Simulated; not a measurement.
# Ag6I2S2, a composed functional: a self-consistent calculation at fixed positions

Program: an electronic-structure code (development build), plane waves with its own PAW datasets. The cell is strained, with displaced atoms. It was generated, and needn't be a real material.

## Input

Lengths are in Å, energies in eV and positions fractional. Keys for the starting density, mixing and convergence are left out.

```yaml
crystal:
  lattice:
    - [5.020128, 0.024215, -5.095511]
    - [0.050625, 4.715249, 0.026411]
    - [4.961992, 0.077036, 5.037375]
  atoms:
    - { symbol: Ag, position: [0.26215, 0.41506, 0.25866] }
    - { symbol: Ag, position: [0.758894, 0.430421, 0.771317] }
    - { symbol: Ag, position: [0.297581, 0.480679, 0.701959] }
    - { symbol: Ag, position: [0.815671, 0.474853, 0.214959] }
    - { symbol: Ag, position: [0.450086, 0.045732, 0.942352] }
    - { symbol: Ag, position: [0.923282, 0.025673, 0.431007] }
    - { symbol: I, position: [0.996201, 0.964548, 0.990517] }
    - { symbol: I, position: [0.484859, 0.989142, 0.498554] }
    - { symbol: S, position: [0.99733, 0.514419, 0.534056] }
    - { symbol: S, position: [0.530608, 0.541918, 0.010019] }
kpoints:
  mp_grid: { grid: [3, 4, 3], shift: [0.5, 0.5, 0.5] }
magnetization:
  spin_polarized: false
scf:
  occupations: { method: gaussian, width: 0.0545 }
  lower_state_search: "off"
hamiltonian:
  pseudopotentials: { kind: paw }
  xc:
    exchange: { pbe: { weight: 1.0, kappa: 1.1, mu: 0.219 } }
    correlation: { pbe: { weight: 1.0, beta: 0.0788 } }
basis:
  ecutwfc: 420
```

## Result

- Free energy: -62372.1420 eV per cell, -6237.2142 eV per atom (its zero depends on the PAW datasets)
- Energy extrapolated to zero smearing: -62372.1420 eV per cell
- Valence electrons: 160
- k-points at the start of the run: 18
- Spin: not polarised

Electrons near each atom are the smooth valence density's integral over a sphere (radii in Å: Ag 1.40, I 1.40, S 1.32). The spheres may overlap, only waves up to 11 Å⁻¹ are summed, and the values aren't ionic charges.

| Atom | Electrons |
|---|---|
| Ag 1 | 17.85 |
| Ag 2 | 18.04 |
| Ag 3 | 17.98 |
| Ag 4 | 18.01 |
| Ag 5 | 18.02 |
| Ag 6 | 18.02 |
| I 7 | 15.05 |
| I 8 | 15.06 |
| S 9 | 5.43 |
| S 10 | 5.44 |

Long-wave Fourier components of the smooth valence density, as its integral over the cell times exp(-iG·r), in electrons:

| h k l | d, Å | Re | Im |
|---|---|---|---|
| 1 0 0 | 7.152 | 0.53 | 2.05 |
| 0 0 1 | 7.069 | 0.57 | -0.10 |
| 1 0 -1 | 5.066 | -7.66 | 19.9 |
| 1 0 1 | 4.990 | -3.58 | -16.2 |
| 0 1 0 | 4.714 | -10.4 | -20.9 |
| 0 1 1 | 3.963 | -1.72 | -1.06 |
| 1 1 0 | 3.949 | -3.47 | 3.69 |
| 1 -1 0 | 3.923 | -1.05 | -2.24 |
| 0 1 -1 | 3.882 | 1.39 | 1.73 |
| 2 0 0 | 3.576 | -0.30 | 43.4 |
| 0 0 2 | 3.534 | -2.91 | 11.0 |
| 1 -1 -1 | 3.470 | -3.06 | -14.2 |
| 1 1 1 | 3.463 | 3.51 | -4.35 |
| 1 1 -1 | 3.432 | 2.05 | -17.0 |

This state isn't known to be the ground state.
